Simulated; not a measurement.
# Hg8O3Cl4, PBE: a self-consistent calculation at fixed positions

Program: an electronic-structure code (development build), plane waves with its own PAW datasets. The cell is a crystal's, with a point defect. It was generated, and needn't be a real material.

## Input

Lengths are in Å, energies in eV and positions fractional. Keys for the starting density, mixing and convergence are left out.

```yaml
crystal:
  lattice:
    - [0.091724, 5.799558, 0.03609]
    - [2.156154, -2.832941, 5.612293]
    - [7.72353, 0.084472, -5.529983]
  atoms:
    - { symbol: Hg, position: [0.512224, 0.47783, 0.496695] }
    - { symbol: Hg, position: [0.990939, 0.496008, 0.999915] }
    - { symbol: Hg, position: [0.592267, 0.977419, 0.74176] }
    - { symbol: Hg, position: [0.418739, 0.00014, 0.244863] }
    - { symbol: Hg, position: [0.249292, 0.111178, 0.905314] }
    - { symbol: Hg, position: [0.170897, 0.932273, 0.597191] }
    - { symbol: Hg, position: [0.768938, 0.924205, 0.107667] }
    - { symbol: Hg, position: [0.856694, 0.094595, 0.396288] }
    - { symbol: O, position: [0.271067, 0.159013, 0.437151] }
    - { symbol: O, position: [0.745101, 0.850669, 0.567099] }
    - { symbol: O, position: [0.910613, 0.169472, 0.934886] }
    - { symbol: Cl, position: [0.509629, 0.397409, 0.143251] }
    - { symbol: Cl, position: [0.122807, 0.620443, 0.348501] }
    - { symbol: Cl, position: [0.524036, 0.627993, 0.862026] }
    - { symbol: Cl, position: [0.911468, 0.399738, 0.647426] }
kpoints:
  mp_grid: { grid: [4, 3, 2], shift: [0.5, 0.5, 0.5] }
magnetization:
  spin_polarized: false
scf:
  occupations: { method: fermi_dirac }
  lower_state_search: "off"
hamiltonian:
  pseudopotentials: { kind: paw }
  xc: pbe
basis:
  ecutwfc: 420
```

## Result

- Free energy: -116523.5563 eV per cell, -7768.2371 eV per atom (its zero depends on the PAW datasets)
- Energy extrapolated to zero smearing: -116523.5411 eV per cell
- Valence electrons: 206
- k-points at the start of the run: 12
- Spin: not polarised

Electrons near each atom are the smooth valence density's integral over a sphere (radii in Å: Hg 1.40, O 0.95, Cl 1.28). The spheres may overlap, only waves up to 11 Å⁻¹ are summed, and the values aren't ionic charges.

| Atom | Electrons |
|---|---|
| Hg 1 | 18.64 |
| Hg 2 | 18.60 |
| Hg 3 | 18.68 |
| Hg 4 | 18.61 |
| Hg 5 | 18.55 |
| Hg 6 | 18.55 |
| Hg 7 | 18.56 |
| Hg 8 | 18.56 |
| O 9 | 5.65 |
| O 10 | 5.58 |
| O 11 | 5.62 |
| Cl 12 | 6.18 |
| Cl 13 | 6.17 |
| Cl 14 | 6.18 |
| Cl 15 | 6.16 |

Long-wave Fourier components of the smooth valence density, as its integral over the cell times exp(-iG·r), in electrons:

| h k l | d, Å | Re | Im |
|---|---|---|---|
| 0 0 1 | 9.205 | -5.20 | -0.02 |
| 0 1 0 | 5.858 | 50.1 | -9.85 |
| 0 1 -1 | 5.607 | -2.48 | -3.10 |
| 1 0 0 | 5.255 | -6.79 | 4.69 |
| 1 -1 0 | 5.139 | 0.57 | 5.33 |
| 1 -1 1 | 4.758 | -8.69 | 9.37 |
| 1 0 -1 | 4.748 | 5.72 | 2.74 |
| 0 0 2 | 4.603 | 24.7 | 1.23 |
| 0 1 1 | 4.468 | -7.70 | -3.25 |
| 1 0 1 | 4.399 | 20.1 | 4.08 |
| 1 -1 -1 | 4.258 | -19.5 | 5.41 |
| 0 1 -2 | 4.150 | -63.7 | -6.33 |
| 1 -1 2 | 3.674 | 25.8 | -2.17 |
| 1 0 -2 | 3.625 | 16.6 | -4.74 |

This state isn't known to be the ground state.
